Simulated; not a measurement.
# Pb6B2Tl2, BLYP: a self-consistent calculation at fixed positions

Program: an electronic-structure code (development build), plane waves with its own PAW datasets. The cell is disordered. It was generated, and needn't be a real material.

## Input

Lengths are in Å, energies in eV and positions fractional. Keys for the starting density, mixing and convergence are left out.

```yaml
crystal:
  lattice:
    - [6.164561, -0.551299, 0.898192]
    - [-0.679434, 7.117657, -0.302736]
    - [-0.927473, -0.064714, 6.990471]
  atoms:
    - { symbol: Pb, position: [0.815982, 0.73256, 0.287736] }
    - { symbol: Pb, position: [0.950876, 0.037256, 0.645622] }
    - { symbol: B, position: [0.397329, 0.499043, 0.178225] }
    - { symbol: B, position: [0.720989, 0.669148, 0.704588] }
    - { symbol: Pb, position: [0.152193, 0.112602, 0.137057] }
    - { symbol: Pb, position: [0.739579, 0.273871, 0.335322] }
    - { symbol: Pb, position: [0.588128, 0.966118, 0.981855] }
    - { symbol: Pb, position: [0.920622, 0.419448, 0.91394] }
    - { symbol: Tl, position: [0.364687, 0.82565, 0.56684] }
    - { symbol: Tl, position: [0.365064, 0.374011, 0.627883] }
kpoints:
  mp_grid: { grid: [3, 3, 3], shift: [0.5, 0.5, 0.5] }
magnetization:
  spin_polarized: false
scf:
  occupations: { method: fermi_dirac }
  lower_state_search: "off"
hamiltonian:
  pseudopotentials: { kind: paw }
  xc: blyp
basis:
  ecutwfc: 420
```

## Result

- Free energy: -94857.2106 eV per cell, -9485.7211 eV per atom (its zero depends on the PAW datasets)
- Energy extrapolated to zero smearing: -94857.1135 eV per cell
- Valence electrons: 116
- k-points at the start of the run: 14
- Spin: not polarised

Electrons near each atom are the smooth valence density's integral over a sphere (radii in Å: Pb 1.40, B 1.15, Tl 1.40). The spheres may overlap, only waves up to 11 Å⁻¹ are summed, and the values aren't ionic charges.

| Atom | Electrons |
|---|---|
| Pb 1 | 11.98 |
| Pb 2 | 12.03 |
| B 3 | 2.05 |
| B 4 | 2.17 |
| Pb 5 | 11.97 |
| Pb 6 | 12.01 |
| Pb 7 | 11.99 |
| Pb 8 | 11.95 |
| Tl 9 | 11.23 |
| Tl 10 | 11.24 |

Long-wave Fourier components of the smooth valence density, as its integral over the cell times exp(-iG·r), in electrons:

| h k l | d, Å | Re | Im |
|---|---|---|---|
| 0 0 1 | 7.047 | -3.83 | -1.33 |
| 0 1 0 | 7.025 | 12.6 | -9.75 |
| 1 0 0 | 6.143 | 5.39 | 12.8 |
| 1 -1 0 | 5.123 | 4.22 | 6.49 |
| 0 1 -1 | 5.069 | 2.54 | -4.86 |
| 0 1 1 | 4.886 | 2.41 | -7.26 |
| 1 0 1 | 4.645 | 17.0 | 2.68 |
| 1 0 -1 | 4.616 | -5.17 | 7.74 |
| 1 1 0 | 4.248 | -2.48 | -11.5 |
| 1 -1 1 | 4.209 | -22.5 | -0.29 |
| 1 -1 -1 | 4.082 | 3.23 | 5.70 |
| 1 1 -1 | 3.667 | -19.9 | -11.1 |
| 1 1 1 | 3.610 | -24.7 | -4.57 |
| 0 0 2 | 3.523 | -0.18 | -12.0 |

This state isn't known to be the ground state.
